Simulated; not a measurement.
# Ba2F2Zn2Sb2, r2SCAN0: a self-consistent calculation at fixed positions

Program: an electronic-structure code (development build), plane waves with its own PAW datasets. The cell matches entry 7203813 of the Crystallography Open Database, at 0.998 times its volume per atom.

## Input

Lengths are in Å, energies in eV and positions fractional. Keys for the starting density, mixing and convergence are left out.

```yaml
crystal:
  lattice:
    - [4.435791, 0.0, 0.0]
    - [0.0, 4.435791, 0.0]
    - [0.0, 0.0, 9.773273]
  atoms:
    - { symbol: Ba, position: [0.75, 0.75, 0.35079] }
    - { symbol: Ba, position: [0.25, 0.25, 0.64921] }
    - { symbol: F, position: [0.25, 0.75, 0.5] }
    - { symbol: F, position: [0.75, 0.25, 0.5] }
    - { symbol: Zn, position: [0.25, 0.75, 0.0] }
    - { symbol: Zn, position: [0.75, 0.25, 0.0] }
    - { symbol: Sb, position: [0.25, 0.25, 0.16604] }
    - { symbol: Sb, position: [0.75, 0.75, 0.83396] }
kpoints:
  mp_grid: { grid: [3, 3, 1], shift: [0, 0, 0] }
magnetization:
  spin_polarized: false
scf:
  occupations: { method: fermi_dirac }
hamiltonian:
  pseudopotentials: { kind: paw }
  xc: r2scan0
basis:
  ecutwfc: 500
```

## Result

The hybrid ran on the mesh above. Its free energy and density were then corrected to a 4×4×2 mesh, by adding the change that an r2SCAN run showed between the two meshes.

- Free energy: -33205.0361 eV per cell, -4150.6295 eV per atom (its zero depends on the PAW datasets)
- Valence electrons: 88
- k-points at the start of the run: 3
- Spin: not polarised

Electrons near each atom are the smooth valence density's integral over a sphere (radii in Å: Ba 1.40, F 0.96, Zn 1.40, Sb 1.40). The spheres may overlap, only waves up to 11 Å⁻¹ are summed, and the values aren't ionic charges.

| Atom | Electrons |
|---|---|
| Ba 1 | 7.32 |
| Ba 2 | 7.32 |
| F 3 | 6.75 |
| F 4 | 6.75 |
| Zn 5 | 11.13 |
| Zn 6 | 11.13 |
| Sb 7 | 13.29 |
| Sb 8 | 13.29 |

Long-wave Fourier components of the smooth valence density, as its integral over the cell times exp(-iG·r), in electrons:

| h k l | d, Å | Re | Im |
|---|---|---|---|
| 0 0 1 | 9.773 | 13.1 | 0.00 |
| 0 0 2 | 4.887 | 17.7 | 0.00 |
| 0 1 1 | 4.039 | -10.7 | 0.00 |
| 0 1 -1 | 4.039 | 10.7 | 0.00 |
| 1 0 1 | 4.039 | -10.7 | 0.00 |
| 1 0 -1 | 4.039 | 10.7 | 0.00 |
| 0 1 2 | 3.284 | -24.3 | 0.00 |
| 0 1 -2 | 3.284 | 24.3 | 0.00 |
| 1 0 2 | 3.284 | -24.3 | 0.00 |
| 1 0 -2 | 3.284 | 24.3 | 0.00 |
| 0 0 3 | 3.258 | -5.61 | 0.00 |
| 1 1 0 | 3.137 | 2.76 | 0.00 |
| 1 -1 0 | 3.137 | -2.76 | 0.00 |
| 1 1 1 | 2.986 | 0.81 | 0.00 |

This state isn't known to be the ground state.
